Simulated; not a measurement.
# Si4Yb3GdNi4, PBE: a self-consistent calculation at fixed positions

Program: an electronic-structure code (development build), plane waves with its own PAW datasets. The cell is a crystal's, with a point defect. It was generated, and needn't be a real material.

## Input

Lengths are in Å, energies in eV and positions fractional. Keys for the starting density, mixing and convergence are left out.

```yaml
crystal:
  lattice:
    - [6.707863, 0.008401, -0.010561]
    - [0.005215, 4.156461, 0.005262]
    - [-0.011758, 0.009437, 7.433876]
  atoms:
    - { symbol: Si, position: [0.216933, 0.256771, 0.135604] }
    - { symbol: Si, position: [0.2838, 0.79231, 0.630275] }
    - { symbol: Si, position: [0.708385, 0.233706, 0.410749] }
    - { symbol: Si, position: [0.791025, 0.723685, 0.898741] }
    - { symbol: Yb, position: [0.998638, 0.279687, 0.678956] }
    - { symbol: Yb, position: [0.487723, 0.73968, 0.176878] }
    - { symbol: Gd, position: [0.477694, 0.302984, 0.847456] }
    - { symbol: Yb, position: [0.010715, 0.801231, 0.322265] }
    - { symbol: Ni, position: [0.352719, 0.15534, 0.437896] }
    - { symbol: Ni, position: [0.159122, 0.833198, 0.917072] }
    - { symbol: Ni, position: [0.834264, 0.316112, 0.077495] }
    - { symbol: Ni, position: [0.695405, 0.743986, 0.560424] }
kpoints:
  mp_grid: { grid: [3, 4, 3], shift: [0.5, 0.5, 0.5] }
magnetization:
  spin_polarized: false
scf:
  occupations: { method: fermi_dirac, width: 0.0427 }
  lower_state_search: "off"
hamiltonian:
  pseudopotentials: { kind: paw }
  xc: pbe
basis:
  ecutwfc: 420
```

## Result

- Free energy: -76617.6410 eV per cell, -6384.8034 eV per atom (its zero depends on the PAW datasets)
- Energy extrapolated to zero smearing: -76617.5174 eV per cell
- Valence electrons: 178
- k-points at the start of the run: 18
- Spin: not polarised

Electrons near each atom are the smooth valence density's integral over a sphere (radii in Å: Si 1.40, Yb 1.40, Gd 1.40, Ni 1.38). The spheres may overlap, only waves up to 11 Å⁻¹ are summed, and the values aren't ionic charges.

| Atom | Electrons |
|---|---|
| Si 1 | 3.53 |
| Si 2 | 3.66 |
| Si 3 | 3.51 |
| Si 4 | 3.55 |
| Yb 5 | 22.20 |
| Yb 6 | 22.21 |
| Gd 7 | 16.01 |
| Yb 8 | 22.20 |
| Ni 9 | 17.86 |
| Ni 10 | 17.75 |
| Ni 11 | 17.70 |
| Ni 12 | 17.69 |

Long-wave Fourier components of the smooth valence density, as its integral over the cell times exp(-iG·r), in electrons:

| h k l | d, Å | Re | Im |
|---|---|---|---|
| 0 0 1 | 7.434 | -2.15 | -6.12 |
| 1 0 0 | 6.708 | 8.01 | -2.47 |
| 1 0 -1 | 4.988 | -5.80 | -11.9 |
| 1 0 1 | 4.972 | -3.08 | 5.83 |
| 0 1 0 | 4.156 | 6.84 | 7.87 |
| 0 0 2 | 3.717 | 0.07 | -2.28 |
| 0 1 1 | 3.632 | 19.3 | -8.38 |
| 0 1 -1 | 3.624 | -40.7 | 6.06 |
| 1 1 0 | 3.537 | 3.21 | -23.4 |
| 1 -1 0 | 3.529 | 3.60 | -13.9 |
| 2 0 0 | 3.354 | 29.7 | 8.06 |
| 1 0 -2 | 3.256 | -42.7 | 4.44 |
| 1 0 2 | 3.247 | 24.9 | 6.99 |
| 1 1 1 | 3.195 | 43.8 | -11.1 |

This state isn't known to be the ground state.
